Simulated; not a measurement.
# BaF6Cr, r2SCAN: a self-consistent calculation at fixed positions

Program: an electronic-structure code (development build), plane waves with its own PAW datasets. The cell is strained, with displaced atoms. It was generated, and needn't be a real material.

## Input

Lengths are in Å, energies in eV and positions fractional. Keys for the starting density, mixing and convergence are left out.

```yaml
crystal:
  lattice:
    - [3.566631, 2.071499, 2.51464]
    - [-3.639687, 2.259821, 2.4597]
    - [0.126564, -4.315452, 2.47306]
  atoms:
    - { symbol: Ba, position: [0.535469, 0.507975, 0.530203] }
    - { symbol: F, position: [0.244025, 0.875916, 0.265595] }
    - { symbol: F, position: [0.246003, 0.260246, 0.898063] }
    - { symbol: F, position: [0.905672, 0.255956, 0.251039] }
    - { symbol: F, position: [0.731771, 0.044422, 0.760089] }
    - { symbol: F, position: [0.078824, 0.723578, 0.739102] }
    - { symbol: F, position: [0.734574, 0.717671, 0.08589] }
    - { symbol: Cr, position: [0.986683, 0.999051, 0.990519] }
kpoints:
  mp_grid: { grid: [4, 4, 4], shift: [0.0, 0.0, 0.5] }
magnetization:
  spin_polarized: true
scf:
  occupations: { method: fermi_dirac }
hamiltonian:
  pseudopotentials: { kind: paw }
  xc: r2scan
basis:
  ecutwfc: 500
```

## Result

- Free energy: -14214.6817 eV per cell, -1776.8352 eV per atom (its zero depends on the PAW datasets)
- Energy extrapolated to zero smearing: -14214.6737 eV per cell
- Valence electrons: 66
- k-points at the start of the run: 32
- Spin: collinear
- Total spin moment of the cell: about 2.0 μB

Electrons near each atom are the smooth valence density's integral over a sphere (radii in Å: Ba 1.40, F 0.96, Cr 1.40). The spheres may overlap, only waves up to 11 Å⁻¹ are summed, and the values aren't ionic charges. The spin moments are the program's own, from other spheres that don't overlap.

| Atom | Electrons | Spin moment, μB |
|---|---|---|
| Ba 1 | 7.28 | 0.00 |
| F 2 | 6.70 | -0.01 |
| F 3 | 6.74 | 0.04 |
| F 4 | 6.77 | 0.00 |
| F 5 | 6.83 | 0.01 |
| F 6 | 6.77 | 0.00 |
| F 7 | 6.74 | 0.02 |
| Cr 8 | 15.55 | 1.49 |

Long-wave Fourier components of the smooth valence density, as its integral over the cell times exp(-iG·r), in electrons:

| h k l | d, Å | Re | Im |
|---|---|---|---|
| 0 0 1 | 4.874 | 15.4 | 2.30 |
| 0 1 0 | 4.842 | 12.9 | 3.04 |
| 1 0 0 | 4.782 | 15.3 | 2.66 |
| 0 1 -1 | 3.789 | 13.0 | -1.59 |
| 1 0 -1 | 3.621 | 12.8 | 1.76 |
| 1 -1 0 | 3.599 | 12.9 | 1.04 |
| 1 0 1 | 3.238 | 13.1 | 0.99 |
| 1 1 0 | 3.235 | 11.9 | 0.55 |
| 0 1 1 | 3.165 | 12.3 | 0.16 |
| 1 1 -1 | 2.974 | 16.0 | 4.51 |
| 1 -1 1 | 2.965 | 14.4 | 5.34 |
| 1 -1 -1 | 2.831 | 15.8 | -0.92 |
| 1 1 1 | 2.482 | -20.2 | -2.80 |
| 0 0 2 | 2.437 | -5.59 | 1.47 |

This state isn't known to be the ground state.
